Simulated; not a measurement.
# TlS2Cr, r2SCAN: a self-consistent calculation at fixed positions

Program: an electronic-structure code (development build), plane waves with its own PAW datasets. The cell is a slab in vacuum. It was generated, and needn't be a real material.

## Input

Lengths are in Å, energies in eV and positions fractional. Keys for the starting density, mixing and convergence are left out.

```yaml
crystal:
  lattice:
    - [3.457012, 0.0, 0.0]
    - [0.103712, -7.582076, 0.0]
    - [0.0, 0.0, 19.21956959]
  atoms:
    - { symbol: Tl, position: [0.030398, 0.547253, 0.49799563] }
    - { symbol: S, position: [0.09302, 0.927487, 0.55774244] }
    - { symbol: Cr, position: [0.066773, 0.97909, 0.44225756] }
    - { symbol: S, position: [0.589711, 0.198682, 0.47335211] }
kpoints:
  mp_grid: { grid: [5, 3, 1], shift: [0.5, 0.0, 0.0] }
magnetization:
  spin_polarized: true
scf:
  occupations: { method: fermi_dirac }
hamiltonian:
  pseudopotentials: { kind: paw }
  xc: r2scan
efield:
  axis: 3
  dipole_correction: true
basis:
  ecutwfc: 500
```

## Result

- Free energy: -16651.5309 eV per cell, -4162.8827 eV per atom (its zero depends on the PAW datasets)
- Energy extrapolated to zero smearing: -16651.4999 eV per cell
- Valence electrons: 39
- k-points at the start of the run: 8
- Spin: collinear
- Total spin moment of the cell: about 3.0 μB

Electrons near each atom are the smooth valence density's integral over a sphere (radii in Å: Tl 1.40, S 1.32, Cr 1.40). The spheres may overlap, only waves up to 11 Å⁻¹ are summed, and the values aren't ionic charges. The spin moments are the program's own, from other spheres that don't overlap.

| Atom | Electrons | Spin moment, μB |
|---|---|---|
| Tl 1 | 11.14 | 0.04 |
| S 2 | 5.10 | -0.49 |
| Cr 3 | 13.05 | 3.12 |
| S 4 | 5.19 | -0.28 |

Long-wave Fourier components of the smooth valence density, as its integral over the cell times exp(-iG·r), in electrons:

| h k l | d, Å | Re | Im |
|---|---|---|---|
| 0 0 1 | 19.220 | -37.0 | -3.90 |
| 0 0 2 | 9.610 | 31.4 | 7.20 |
| 0 1 0 | 7.582 | 8.35 | 2.21 |
| 0 1 1 | 7.053 | -8.20 | -4.87 |
| 0 1 -1 | 7.053 | -6.03 | 0.82 |
| 0 0 3 | 6.407 | -23.7 | -9.48 |
| 0 1 2 | 5.952 | 5.69 | 6.81 |
| 0 1 -2 | 5.952 | 1.81 | -3.74 |
| 0 1 3 | 4.894 | -1.52 | -7.82 |
| 0 1 -3 | 4.894 | 3.31 | 6.06 |
| 0 0 4 | 4.805 | 15.3 | 10.5 |
| 0 1 4 | 4.059 | -3.26 | 7.90 |
| 0 1 -4 | 4.059 | -8.23 | -7.37 |
| 0 0 5 | 3.844 | -7.72 | -10.2 |

This state isn't known to be the ground state.
